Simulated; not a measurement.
# LaIn, a composed functional: a self-consistent calculation at fixed positions

Program: an electronic-structure code (development build), plane waves with its own PAW datasets. The cell is a known structure type with other elements put in, then strained and with its atoms displaced. It was generated, and needn't be a real material.

## Input

Lengths are in Å, energies in eV and positions fractional. Keys for the starting density, mixing and convergence are left out.

```yaml
crystal:
  lattice:
    - [-0.076589, 3.197945, 3.237824]
    - [2.910178, -0.035756, 3.196991]
    - [2.826138, 3.073071, 0.048284]
  atoms:
    - { symbol: La, position: [0.984823, 0.007166, 0.998849] }
    - { symbol: In, position: [0.517182, 0.499077, 0.478357] }
kpoints:
  mp_grid: { grid: [5, 5, 5], shift: [0.0, 0.0, 0.0] }
magnetization:
  spin_polarized: false
scf:
  occupations: { method: tetrahedron }
  lower_state_search: "off"
hamiltonian:
  pseudopotentials: { kind: paw }
  xc: { exchange: r2scan, correlation: pbe }
basis:
  ecutwfc: 500
```

## Result

- Free energy: -11875.2516 eV per cell, -5937.6258 eV per atom (its zero depends on the PAW datasets)
- Valence electrons: 24
- k-points at the start of the run: 63
- Spin: not polarised

Electrons near each atom are the smooth valence density's integral over a sphere (radii in Å: La 1.40, In 1.40). The spheres may overlap, only waves up to 11 Å⁻¹ are summed, and the values aren't ionic charges.

| Atom | Electrons |
|---|---|
| La 1 | 8.30 |
| In 2 | 11.69 |

Long-wave Fourier components of the smooth valence density, as its integral over the cell times exp(-iG·r), in electrons:

| h k l | d, Å | Re | Im |
|---|---|---|---|
| 1 0 0 | 3.645 | -3.49 | 1.48 |
| 0 1 0 | 3.587 | -3.54 | -0.30 |
| 1 1 1 | 3.520 | -3.56 | -0.01 |
| 0 0 1 | 3.452 | -3.50 | -1.13 |
| 1 1 0 | 3.192 | 12.2 | -0.61 |
| 1 0 1 | 3.149 | 12.0 | 0.64 |
| 0 1 1 | 2.904 | 10.9 | 0.94 |
| 2 1 1 | 2.274 | 7.73 | -0.07 |
| 0 1 -1 | 2.211 | 7.38 | -0.80 |
| 1 -1 0 | 2.193 | 7.24 | -0.32 |
| 1 2 1 | 2.152 | 7.05 | 0.23 |
| 1 0 -1 | 2.144 | 6.85 | -1.08 |
| 1 1 2 | 2.080 | 6.60 | 0.95 |
| 2 0 1 | 1.930 | -3.22 | 0.60 |

This state isn't known to be the ground state.
